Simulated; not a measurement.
# Sb2Be2Na2, r2SCAN0: a self-consistent calculation at fixed positions

Program: an electronic-structure code (development build), plane waves with its own PAW datasets. The cell is strained, with displaced atoms. It was generated, and needn't be a real material.

## Input

Lengths are in Å, energies in eV and positions fractional. Keys for the starting density, mixing and convergence are left out.

```yaml
crystal:
  lattice:
    - [4.218843, -0.00693, -0.003734]
    - [-2.115423, 3.660418, 0.003837]
    - [-0.008397, 0.005115, 9.520416]
  atoms:
    - { symbol: Sb, position: [0.272703, 0.636993, 0.242825] }
    - { symbol: Sb, position: [0.641704, 0.286245, 0.73511] }
    - { symbol: Be, position: [0.308121, 0.623431, 0.772227] }
    - { symbol: Be, position: [0.628914, 0.30597, 0.25466] }
    - { symbol: Na, position: [0.962002, 0.998029, 0.023894] }
    - { symbol: Na, position: [0.009037, 0.006166, 0.485153] }
kpoints:
  mp_grid: { grid: [3, 3, 1], shift: [0, 0, 0] }
magnetization:
  spin_polarized: false
scf:
  occupations: { method: fermi_dirac, width: 0.1396 }
hamiltonian:
  pseudopotentials: { kind: paw }
  xc: r2scan0
basis:
  ecutwfc: 500
```

## Result

The hybrid ran on the mesh above. Its free energy and density were then corrected to a 5×5×2 mesh, by adding the change that an r2SCAN run showed between the two meshes.

- Free energy: -16163.2047 eV per cell, -2693.8674 eV per atom (its zero depends on the PAW datasets)
- Valence electrons: 52
- k-points at the start of the run: 5
- Spin: not polarised

Electrons near each atom are the smooth valence density's integral over a sphere (radii in Å: Sb 1.40, Be 1.31, Na 1.40). The spheres may overlap, only waves up to 11 Å⁻¹ are summed, and the values aren't ionic charges.

| Atom | Electrons |
|---|---|
| Sb 1 | 13.32 |
| Sb 2 | 13.26 |
| Be 3 | 1.67 |
| Be 4 | 1.74 |
| Na 5 | 8.21 |
| Na 6 | 8.19 |

Long-wave Fourier components of the smooth valence density, as the integral over the cell of the density times exp(-iG·r), in electrons:

| h k l | d, Å | Re | Im |
|---|---|---|---|
| 0 0 1 | 9.520 | -0.56 | -2.07 |
| 0 0 2 | 4.760 | -11.1 | -3.77 |
| 1 -1 0 | 3.660 | 0.18 | 1.12 |
| 0 1 0 | 3.657 | 4.31 | -2.63 |
| 1 0 0 | 3.649 | 5.23 | -1.10 |
| 1 -1 -1 | 3.418 | -14.2 | 4.01 |
| 0 1 1 | 3.415 | 15.8 | 3.95 |
| 1 -1 1 | 3.414 | 14.2 | 1.64 |
| 0 1 -1 | 3.413 | -16.1 | -0.62 |
| 1 0 -1 | 3.409 | 16.4 | 7.01 |
| 1 0 1 | 3.406 | -15.8 | -5.42 |
| 0 0 3 | 3.174 | 0.69 | -4.50 |
| 1 -1 -2 | 2.904 | 24.1 | 0.70 |
| 0 1 2 | 2.901 | 19.7 | 1.75 |

This state isn't known to be the ground state.
